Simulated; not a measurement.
# Mo2Ga2B2, a composed functional: a self-consistent calculation at fixed positions

Program: an electronic-structure code (development build), plane waves with its own PAW datasets. The cell is a known structure type with other elements put in, then strained and with its atoms displaced. It was generated, and needn't be a real material.

## Input

Lengths are in Å, energies in eV and positions fractional. Keys for the starting density, mixing and convergence are left out.

```yaml
crystal:
  lattice:
    - [3.159203, -0.041089, 0.006591]
    - [1.669019, -7.137341, -0.003404]
    - [-0.006374, -0.002977, -3.158743]
  atoms:
    - { symbol: Mo, position: [0.443598, 0.172576, 0.768038] }
    - { symbol: Mo, position: [0.510782, 0.843938, 0.14429] }
    - { symbol: Ga, position: [0.254918, 0.596003, 0.695238] }
    - { symbol: Ga, position: [0.754167, 0.408869, 0.270707] }
    - { symbol: B, position: [0.906003, 0.108662, 0.182616] }
    - { symbol: B, position: [0.976015, 0.937029, 0.706742] }
kpoints:
  mp_grid: { grid: [4, 2, 4], shift: [0, 0, 0] }
magnetization:
  spin_polarized: false
scf:
  occupations: { method: fermi_dirac }
hamiltonian:
  pseudopotentials: { kind: paw }
  xc: { exchange: pbe, correlation: pbe, exx: { coeff: 0.3 } }
basis:
  ecutwfc: 420
```

## Result

The hybrid ran on the mesh above. Its free energy and density were then corrected to a 6×3×6 mesh, by adding the change that a PBE run showed between the two meshes.

- Free energy: -17794.5220 eV per cell, -2965.7537 eV per atom (its zero depends on the PAW datasets)
- Valence electrons: 60
- k-points at the start of the run: 20
- Spin: not polarised

Electrons near each atom are the smooth valence density's integral over a sphere (radii in Å: Mo 1.40, Ga 1.40, B 1.15). The spheres may overlap, only waves up to 11 Å⁻¹ are summed, and the values aren't ionic charges.

| Atom | Electrons |
|---|---|
| Mo 1 | 13.29 |
| Mo 2 | 12.97 |
| Ga 3 | 12.40 |
| Ga 4 | 12.51 |
| B 5 | 3.41 |
| B 6 | 3.24 |

Long-wave Fourier components of the smooth valence density, as its integral over the cell times exp(-iG·r), in electrons:

| h k l | d, Å | Re | Im |
|---|---|---|---|
| 0 1 0 | 7.115 | -2.78 | -0.99 |
| 0 2 0 | 3.558 | 0.68 | 0.17 |
| 0 0 1 | 3.159 | 1.90 | 1.36 |
| 1 1 0 | 3.100 | 2.19 | -0.76 |
| 1 0 0 | 3.067 | -12.9 | -1.17 |
| 0 1 1 | 2.889 | 7.13 | 2.48 |
| 0 1 -1 | 2.885 | 5.97 | 0.48 |
| 1 2 0 | 2.660 | -10.4 | 1.26 |
| 1 -1 0 | 2.599 | -12.1 | 0.07 |
| 0 3 0 | 2.372 | -8.40 | 1.67 |
| 0 2 1 | 2.364 | 18.3 | 2.07 |
| 0 2 -1 | 2.360 | -24.5 | 5.32 |
| 1 1 -1 | 2.217 | 14.9 | -2.33 |
| 1 1 1 | 2.209 | -23.2 | -4.47 |

This state isn't known to be the ground state.
